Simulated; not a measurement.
# Si4Nd2Ru2, a composed functional: a self-consistent calculation at fixed positions

Program: an electronic-structure code (development build), plane waves with its own PAW datasets. The cell matches entry 2020236 of the Crystallography Open Database, at 1.010 times its volume per atom.

## Input

Lengths are in Å, energies in eV and positions fractional. Keys for the starting density, mixing and convergence are left out.

```yaml
crystal:
  lattice:
    - [4.477248, 0.0, 0.0]
    - [0.0, 4.058923, 0.0]
    - [-1.751926, 0.0, 8.082476]
  atoms:
    - { symbol: Si, position: [0.03642, 0.25, 0.09074] }
    - { symbol: Si, position: [0.96358, 0.75, 0.90926] }
    - { symbol: Si, position: [0.66571, 0.25, 0.49133] }
    - { symbol: Si, position: [0.33429, 0.75, 0.50867] }
    - { symbol: Nd, position: [0.41301, 0.25, 0.79904] }
    - { symbol: Nd, position: [0.58699, 0.75, 0.20096] }
    - { symbol: Ru, position: [0.11787, 0.25, 0.38695] }
    - { symbol: Ru, position: [0.88213, 0.75, 0.61305] }
kpoints:
  mp_grid: { grid: [4, 5, 3], shift: [0.0, 0.5, 0.0] }
magnetization:
  spin_polarized: false
scf:
  occupations: { method: gaussian, width: 0.0721 }
  lower_state_search: standard
hamiltonian:
  pseudopotentials: { kind: paw }
  xc: { exchange: r2scan, correlation: pbe }
basis:
  ecutwfc: 500
```

## Result

- Free energy: -29025.9717 eV per cell, -3628.2465 eV per atom (its zero depends on the PAW datasets)
- Energy extrapolated to zero smearing: -29025.9211 eV per cell
- Valence electrons: 76
- k-points at the start of the run: 31 (the crystal's symmetry wasn't imposed)
- Spin: not polarised

Electrons near each atom are the smooth valence density's integral over a sphere (radii in Å: Si 1.40, Nd 1.40, Ru 1.40). The spheres may overlap, only waves up to 11 Å⁻¹ are summed, and the values aren't ionic charges.

| Atom | Electrons |
|---|---|
| Si 1 | 3.50 |
| Si 2 | 3.50 |
| Si 3 | 4.05 |
| Si 4 | 4.05 |
| Nd 5 | 11.52 |
| Nd 6 | 11.52 |
| Ru 7 | 15.53 |
| Ru 8 | 15.53 |

Long-wave Fourier components of the smooth valence density, as its integral over the cell times exp(-iG·r), in electrons:

| h k l | d, Å | Re | Im |
|---|---|---|---|
| 0 0 1 | 8.082 | -16.1 | 0.00 |
| 1 0 0 | 4.376 | 4.50 | 0.00 |
| 1 0 -1 | 4.243 | -10.8 | 0.00 |
| 0 0 2 | 4.041 | -5.29 | 0.00 |
| 0 1 1 | 3.627 | -1.47 | 0.00 |
| 0 1 -1 | 3.627 | 1.49 | 0.00 |
| 1 0 1 | 3.546 | -14.5 | 0.00 |
| 1 0 -2 | 3.343 | -5.44 | 0.00 |
| 1 1 0 | 2.976 | -18.3 | 0.00 |
| 1 -1 0 | 2.976 | 18.3 | 0.00 |
| 1 1 -1 | 2.933 | 26.0 | 0.00 |
| 1 -1 -1 | 2.933 | -26.0 | 0.00 |
| 0 1 2 | 2.864 | 23.8 | 0.00 |
| 0 1 -2 | 2.864 | -23.8 | 0.00 |

This state isn't known to be the ground state.
